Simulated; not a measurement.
# Ag4In8, PBE: a self-consistent calculation at fixed positions

Program: an electronic-structure code (development build), plane waves with its own PAW datasets. The cell is strained, with displaced atoms. It was generated, and needn't be a real material.

## Input

Lengths are in Å, energies in eV and positions fractional. Keys for the starting density, mixing and convergence are left out.

```yaml
crystal:
  lattice:
    - [-0.115823, 6.774859, 5.376833]
    - [3.547967, -3.511962, 2.770076]
    - [3.515419, 3.437776, -2.821112]
  atoms:
    - { symbol: Ag, position: [0.096962, 0.12311, 0.918994] }
    - { symbol: Ag, position: [0.621513, 0.68155, 0.408328] }
    - { symbol: Ag, position: [0.357108, 0.401287, 0.64335] }
    - { symbol: Ag, position: [0.867308, 0.885984, 0.083128] }
    - { symbol: In, position: [0.351778, 0.855714, 0.422036] }
    - { symbol: In, position: [0.813474, 0.276135, 0.967826] }
    - { symbol: In, position: [0.09004, 0.247135, 0.377559] }
    - { symbol: In, position: [0.575928, 0.791745, 0.936048] }
    - { symbol: In, position: [0.128126, 0.669114, 0.011229] }
    - { symbol: In, position: [0.672043, 0.135025, 0.519619] }
    - { symbol: In, position: [0.414965, 0.241715, 0.092441] }
    - { symbol: In, position: [0.892488, 0.725785, 0.573] }
kpoints:
  mp_grid: { grid: [2, 4, 4], shift: [0.5, 0.0, 0.5] }
magnetization:
  spin_polarized: false
scf:
  occupations: { method: fermi_dirac }
  lower_state_search: "off"
hamiltonian:
  pseudopotentials: { kind: paw }
  xc: pbe
basis:
  ecutwfc: 420
```

## Result

- Free energy: -75142.7263 eV per cell, -6261.8939 eV per atom (its zero depends on the PAW datasets)
- Energy extrapolated to zero smearing: -75142.6591 eV per cell
- Valence electrons: 180
- k-points at the start of the run: 16
- Spin: not polarised

Electrons near each atom are the smooth valence density's integral over a sphere (radii in Å: Ag 1.40, In 1.40). The spheres may overlap, only waves up to 11 Å⁻¹ are summed, and the values aren't ionic charges.

| Atom | Electrons |
|---|---|
| Ag 1 | 18.36 |
| Ag 2 | 18.30 |
| Ag 3 | 18.06 |
| Ag 4 | 18.43 |
| In 5 | 11.45 |
| In 6 | 11.52 |
| In 7 | 11.49 |
| In 8 | 11.50 |
| In 9 | 11.44 |
| In 10 | 11.54 |
| In 11 | 11.42 |
| In 12 | 11.46 |

Long-wave Fourier components of the smooth valence density, as its integral over the cell times exp(-iG·r), in electrons:

| h k l | d, Å | Re | Im |
|---|---|---|---|
| 1 0 0 | 8.434 | 1.30 | 5.20 |
| 0 1 0 | 5.487 | 12.6 | 3.44 |
| 0 0 1 | 5.479 | 7.28 | -2.95 |
| 1 -1 0 | 4.974 | 39.9 | 17.4 |
| 1 0 1 | 4.867 | 36.3 | -0.02 |
| 1 0 -1 | 4.363 | 20.4 | -1.67 |
| 0 1 -1 | 4.350 | 6.95 | 0.50 |
| 1 1 0 | 4.298 | -8.11 | 4.10 |
| 1 -1 1 | 4.269 | 1.48 | -0.09 |
| 2 0 0 | 4.217 | 2.20 | 0.26 |
| 2 -1 0 | 3.634 | 0.19 | -7.87 |
| 1 1 -1 | 3.559 | 19.4 | 0.28 |
| 2 0 1 | 3.553 | 4.63 | -3.34 |
| 0 1 1 | 3.531 | 28.8 | -15.6 |

This state isn't known to be the ground state.
